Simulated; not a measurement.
# O, r2SCAN: a self-consistent calculation at fixed positions

Program: an electronic-structure code (development build), plane waves with its own PAW datasets. The system is an isolated atom, molecule or cluster in a periodic box.

## Input

Lengths are in Å, energies in eV and positions fractional. Keys for the starting density, mixing and convergence are left out.

```yaml
crystal:
  lattice:
    - [9.051464, 0.0, 0.0]
    - [0.0, 9.521535, 0.0]
    - [0.0, 0.0, 9.204599]
  atoms:
    - { symbol: O, position: [0.801629, 0.884591, 0.653137] }
kpoints:
  mp_grid: { grid: [1, 1, 1], shift: [0.0, 0.0, 0.0] }
magnetization:
  spin_polarized: false
scf:
  occupations: { method: fermi_dirac }
  lower_state_search: "off"
hamiltonian:
  pseudopotentials: { kind: paw }
  xc: r2scan
basis:
  ecutwfc: 500
```

## Result

- Free energy: -560.6442 eV per cell, -560.6442 eV per atom (its zero depends on the PAW datasets)
- Energy extrapolated to zero smearing: -560.4532 eV per cell
- Valence electrons: 6
- k-points at the start of the run: 1
- Spin: not polarised

Electrons near each atom are the smooth valence density's integral over a sphere (radii in Å: O 0.95). The spheres may overlap, only waves up to 11 Å⁻¹ are summed, and the values aren't ionic charges.

| Atom | Electrons |
|---|---|
| O 1 | 5.02 |

Long-wave Fourier components of the smooth valence density, as its integral over the cell times exp(-iG·r), in electrons:

| h k l | d, Å | Re | Im |
|---|---|---|---|
| 0 1 0 | 9.521 | 4.32 | 3.83 |
| 0 0 1 | 9.205 | -3.29 | 4.72 |
| 1 0 0 | 9.052 | 1.83 | 5.45 |
| 0 1 1 | 6.618 | -5.39 | 1.30 |
| 0 1 -1 | 6.618 | 0.64 | -5.50 |
| 1 1 0 | 6.560 | -2.16 | 5.10 |
| 1 -1 0 | 6.560 | 4.80 | 2.76 |
| 1 0 1 | 6.454 | -5.30 | -1.55 |
| 1 0 -1 | 6.454 | 3.29 | -4.44 |
| 1 1 1 | 5.342 | -2.83 | -4.50 |
| 1 1 -1 | 5.342 | 5.20 | -1.10 |
| 1 -1 1 | 5.342 | -4.81 | 2.27 |
| 1 -1 -1 | 5.342 | -0.46 | -5.30 |
| 0 2 0 | 4.761 | 0.62 | 5.12 |

This state isn't known to be the ground state.
